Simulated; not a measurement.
# Ce2As2, r2SCAN: a self-consistent calculation at fixed positions

Program: an electronic-structure code (development build), plane waves with its own PAW datasets. The cell is a known structure type with other elements put in, at an estimated volume. It was generated, and needn't be a real material.

## Input

Lengths are in Å, energies in eV and positions fractional. Keys for the starting density, mixing and convergence are left out.

```yaml
crystal:
  lattice:
    - [5.94454857, 2.97227429, 2.97227429]
    - [2.97227429, 5.94454857, 2.97227429]
    - [2.97227429, 2.97227429, 5.94454857]
  atoms:
    - { symbol: Ce, position: [0.0, 0.0, 0.0], spin: 1.0 }
    - { symbol: Ce, position: [0.5, 0.5, 0.5], spin: -1.0 }
    - { symbol: As, position: [0.25, 0.25, 0.25] }
    - { symbol: As, position: [0.75, 0.75, 0.75] }
kpoints:
  mp_grid: { grid: [5, 5, 5], shift: [0.0, 0.0, 0.0] }
magnetization:
  spin_polarized: true
scf:
  occupations: { method: fermi_dirac, width: 0.0233 }
hamiltonian:
  pseudopotentials: { kind: paw }
  xc: r2scan
basis:
  ecutwfc: 500
```

## Result

- Free energy: -22915.4609 eV per cell, -5728.8652 eV per atom (its zero depends on the PAW datasets)
- Energy extrapolated to zero smearing: -22915.4552 eV per cell
- Valence electrons: 54
- k-points at the start of the run: 19
- Spin: collinear
- Total spin moment of the cell: about 0.0 μB

Electrons near each atom are the smooth valence density's integral over a sphere (radii in Å: Ce 1.40, As 1.40). The spheres may overlap, only waves up to 11 Å⁻¹ are summed, and the values aren't ionic charges. The spin moments are the program's own, from other spheres that don't overlap.

| Atom | Electrons | Spin moment, μB |
|---|---|---|
| Ce 1 | 9.30 | 0.88 |
| Ce 2 | 9.30 | -0.88 |
| As 3 | 14.35 | 0.00 |
| As 4 | 14.35 | 0.00 |

Long-wave Fourier components of the smooth valence density, as its integral over the cell times exp(-iG·r), in electrons:

| h k l | d, Å | Re | Im |
|---|---|---|---|
| 2 2 2 | 3.432 | -10.9 | 0.00 |
| 0 1 1 | 3.432 | -10.9 | 0.00 |
| 1 0 1 | 3.432 | -10.9 | 0.00 |
| 1 1 0 | 3.432 | -10.9 | 0.00 |
| 1 2 1 | 2.972 | 29.1 | 0.00 |
| 2 1 1 | 2.972 | 29.1 | 0.00 |
| 1 1 2 | 2.972 | 29.1 | 0.00 |
| 3 2 3 | 2.102 | 18.7 | 0.00 |
| 2 3 3 | 2.102 | 18.7 | 0.00 |
| 3 3 2 | 2.102 | 18.7 | 0.00 |
| 0 1 -1 | 2.102 | 18.7 | 0.00 |
| 1 0 -1 | 2.102 | 18.7 | 0.00 |
| 1 -1 0 | 2.102 | 18.7 | 0.00 |
| 3 4 3 | 1.792 | -10.9 | 0.00 |

This state isn't known to be the ground state. An open f shell has many self-consistent states, and a run often ends in a higher one.
